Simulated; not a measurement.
# Sc2S6Ta2, PBE: a self-consistent calculation at fixed positions

Program: an electronic-structure code (development build), plane waves with its own PAW datasets. The cell is a known structure type with other elements put in, then strained and with its atoms displaced. It was generated, and needn't be a real material.

## Input

Lengths are in Å, energies in eV and positions fractional. Keys for the starting density, mixing and convergence are left out.

```yaml
crystal:
  lattice:
    - [3.443238, 0.020639, -0.016062]
    - [1.678633, -7.112893, 0.006408]
    - [0.036871, 0.015914, -7.899969]
  atoms:
    - { symbol: Sc, position: [0.017817, 0.991794, 0.754263] }
    - { symbol: Sc, position: [0.019493, 0.992698, 0.247241] }
    - { symbol: S, position: [0.89702, 0.215281, 0.018467] }
    - { symbol: S, position: [0.124125, 0.787949, 0.517537] }
    - { symbol: S, position: [0.666539, 0.643393, 0.836175] }
    - { symbol: S, position: [0.313828, 0.345577, 0.333285] }
    - { symbol: Ta, position: [0.254349, 0.47608, 0.009135] }
    - { symbol: Ta, position: [0.745244, 0.531238, 0.519197] }
    - { symbol: S, position: [0.672687, 0.659159, 0.187685] }
    - { symbol: S, position: [0.345744, 0.336115, 0.679405] }
kpoints:
  mp_grid: { grid: [5, 3, 3], shift: [0.5, 0.0, 0.0] }
magnetization:
  spin_polarized: false
scf:
  occupations: { method: fermi_dirac }
  lower_state_search: "off"
hamiltonian:
  pseudopotentials: { kind: paw }
  xc: pbe
basis:
  ecutwfc: 420
```

## Result

- Free energy: -29557.6471 eV per cell, -2955.7647 eV per atom (its zero depends on the PAW datasets)
- Energy extrapolated to zero smearing: -29557.5112 eV per cell
- Valence electrons: 84
- k-points at the start of the run: 23
- Spin: not polarised

Electrons near each atom are the smooth valence density's integral over a sphere (radii in Å: Sc 1.40, S 1.32, Ta 1.40). The spheres may overlap, only waves up to 11 Å⁻¹ are summed, and the values aren't ionic charges.

| Atom | Electrons |
|---|---|
| Sc 1 | 9.49 |
| Sc 2 | 9.48 |
| S 3 | 5.55 |
| S 4 | 5.60 |
| S 5 | 5.49 |
| S 6 | 5.37 |
| Ta 7 | 11.17 |
| Ta 8 | 11.15 |
| S 9 | 5.40 |
| S 10 | 5.41 |

Long-wave Fourier components of the smooth valence density, as its integral over the cell times exp(-iG·r), in electrons:

| h k l | d, Å | Re | Im |
|---|---|---|---|
| 0 0 1 | 7.900 | 0.33 | 0.52 |
| 0 1 0 | 7.123 | -12.1 | 1.12 |
| 0 1 -1 | 5.300 | 0.71 | -4.84 |
| 0 1 1 | 5.280 | -0.56 | -6.15 |
| 0 0 2 | 3.950 | 0.05 | -3.57 |
| 0 2 0 | 3.561 | 17.7 | 0.64 |
| 0 1 -2 | 3.460 | -23.0 | -1.96 |
| 0 1 2 | 3.449 | -22.9 | 1.12 |
| 1 0 0 | 3.356 | 11.9 | -1.92 |
| 1 1 0 | 3.337 | 10.9 | -1.44 |
| 0 2 -1 | 3.252 | 0.77 | -3.69 |
| 0 2 1 | 3.242 | 0.89 | -2.35 |
| 1 0 1 | 3.100 | -0.26 | -5.91 |
| 1 1 1 | 3.083 | 0.92 | 6.05 |

This state isn't known to be the ground state.
